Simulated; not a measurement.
# Si2Ni, a composed functional: a self-consistent calculation at fixed positions

Program: an electronic-structure code (development build), plane waves with its own PAW datasets. The cell is strained, with displaced atoms. It was generated, and needn't be a real material.

## Input

Lengths are in Å, energies in eV and positions fractional. Keys for the starting density, mixing and convergence are left out.

```yaml
crystal:
  lattice:
    - [-0.096706, 2.569805, 2.718756]
    - [2.787705, -0.111271, 2.733321]
    - [2.708877, 2.505541, -0.032442]
  atoms:
    - { symbol: Si, position: [0.242552, 0.244704, 0.250857], spin: 0.0 }
    - { symbol: Si, position: [0.728745, 0.764571, 0.740218], spin: 0.0 }
    - { symbol: Ni, position: [0.965214, 0.004473, 0.007401], spin: 2.0 }
kpoints:
  mp_grid: { grid: [3, 3, 4], shift: [0, 0, 0] }
magnetization:
  spin_polarized: true
scf:
  occupations: { method: fermi_dirac }
hamiltonian:
  pseudopotentials: { kind: paw }
  xc:
    exchange: pbe
    correlation: pbe
    exx: { coeff: 0.25, omega: 0.307 }
basis:
  ecutwfc: 420
```

## Result

The hybrid ran on the mesh above. Its free energy and density were then corrected to a 6×6×6 mesh, by adding the change that a PBE run showed between the two meshes.

- Free energy: -7111.1215 eV per cell, -2370.3738 eV per atom (its zero depends on the PAW datasets)
- Valence electrons: 26
- k-points at the start of the run: 19
- Spin: collinear
- Total spin moment of the cell: about 0.1 μB

Electrons near each atom are the smooth valence density's integral over a sphere (radii in Å: Si 1.40, Ni 1.38). The spheres may overlap, only waves up to 11 Å⁻¹ are summed, and the values aren't ionic charges. The spin moments are the program's own, from other spheres that don't overlap.

| Atom | Electrons | Spin moment, μB |
|---|---|---|
| Si 1 | 3.62 | 0.01 |
| Si 2 | 3.65 | 0.01 |
| Ni 3 | 18.60 | 0.10 |

Long-wave Fourier components of the smooth valence density, as its integral over the cell times exp(-iG·r), in electrons:

| h k l | d, Å | Re | Im |
|---|---|---|---|
| 0 1 0 | 3.205 | 14.3 | -0.40 |
| 1 0 0 | 3.180 | 13.7 | 3.06 |
| 0 0 1 | 3.080 | 13.8 | -0.66 |
| 1 1 1 | 3.031 | 13.7 | 1.99 |
| 0 1 1 | 2.792 | 11.5 | -0.99 |
| 1 1 0 | 2.742 | 11.3 | 2.39 |
| 1 0 1 | 2.589 | 11.3 | 2.03 |
| 1 0 -1 | 1.964 | 9.86 | 2.69 |
| 1 -1 0 | 1.963 | 9.91 | 2.50 |
| 1 2 1 | 1.949 | 10.1 | 1.18 |
| 0 1 -1 | 1.899 | 9.80 | 0.19 |
| 2 1 1 | 1.866 | 8.93 | 3.43 |
| 1 1 2 | 1.839 | 9.35 | 0.91 |
| 1 -1 -1 | 1.701 | 8.49 | 2.57 |

This state isn't known to be the ground state.
